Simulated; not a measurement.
# Re4Co4B4, r2SCAN: a self-consistent calculation at fixed positions

Program: an electronic-structure code (development build), plane waves with its own PAW datasets. The cell is strained, with displaced atoms. It was generated, and needn't be a real material.

## Input

Lengths are in Å, energies in eV and positions fractional. Keys for the starting density, mixing and convergence are left out.

```yaml
crystal:
  lattice:
    - [5.604582, -0.000125, 0.032125]
    - [-7.1e-05, 3.27889, -0.036453]
    - [0.037278, -0.074173, 6.500494]
  atoms:
    - { symbol: Re, position: [0.995345, 0.189384, 0.15412] }
    - { symbol: Re, position: [0.476531, 0.737039, 0.677329] }
    - { symbol: Re, position: [0.514983, 0.260077, 0.309204] }
    - { symbol: Re, position: [0.996457, 0.761642, 0.809324] }
    - { symbol: Co, position: [0.119322, 0.253528, 0.558731] }
    - { symbol: Co, position: [0.377858, 0.758667, 0.051208] }
    - { symbol: Co, position: [0.643663, 0.278751, 0.956576] }
    - { symbol: Co, position: [0.870866, 0.716619, 0.451354] }
    - { symbol: B, position: [0.769107, 0.2149, 0.64848] }
    - { symbol: B, position: [0.754577, 0.730412, 0.123161] }
    - { symbol: B, position: [0.268207, 0.165429, 0.845577] }
    - { symbol: B, position: [0.222472, 0.759342, 0.374594] }
kpoints:
  mp_grid: { grid: [3, 6, 3], shift: [0.0, 0.0, 0.5] }
magnetization:
  spin_polarized: false
scf:
  occupations: { method: fermi_dirac, width: 0.0663 }
  lower_state_search: "off"
hamiltonian:
  pseudopotentials: { kind: paw }
  xc: r2scan
basis:
  ecutwfc: 500
```

## Result

- Free energy: -64675.2770 eV per cell, -5389.6064 eV per atom (its zero depends on the PAW datasets)
- Energy extrapolated to zero smearing: -64675.2081 eV per cell
- Valence electrons: 140
- k-points at the start of the run: 28
- Spin: not polarised

Electrons near each atom are the smooth valence density's integral over a sphere (radii in Å: Re 1.40, Co 1.39, B 1.15). The spheres may overlap, only waves up to 11 Å⁻¹ are summed, and the values aren't ionic charges.

| Atom | Electrons |
|---|---|
| Re 1 | 14.08 |
| Re 2 | 14.00 |
| Re 3 | 13.87 |
| Re 4 | 14.23 |
| Co 5 | 18.02 |
| Co 6 | 17.75 |
| Co 7 | 18.00 |
| Co 8 | 17.79 |
| B 9 | 3.19 |
| B 10 | 3.48 |
| B 11 | 3.43 |
| B 12 | 3.10 |

Long-wave Fourier components of the smooth valence density, as its integral over the cell times exp(-iG·r), in electrons:

| h k l | d, Å | Re | Im |
|---|---|---|---|
| 0 0 1 | 6.499 | 2.01 | 1.72 |
| 1 0 0 | 5.604 | 1.95 | 2.11 |
| 1 0 1 | 4.269 | -16.6 | 4.78 |
| 1 0 -1 | 4.220 | -22.6 | -1.28 |
| 0 1 0 | 3.278 | -0.85 | 0.79 |
| 0 0 2 | 3.249 | 19.6 | -5.76 |
| 0 1 -1 | 2.954 | 12.8 | -0.53 |
| 0 1 1 | 2.901 | -5.09 | -3.01 |
| 1 1 0 | 2.830 | 6.46 | -5.60 |
| 1 -1 0 | 2.829 | 0.56 | -3.13 |
| 1 0 2 | 2.825 | -15.3 | 1.57 |
| 2 0 0 | 2.802 | 23.0 | 2.23 |
| 1 0 -2 | 2.797 | 19.0 | 3.70 |
| 1 -1 1 | 2.619 | -26.7 | -0.05 |

This state isn't known to be the ground state.
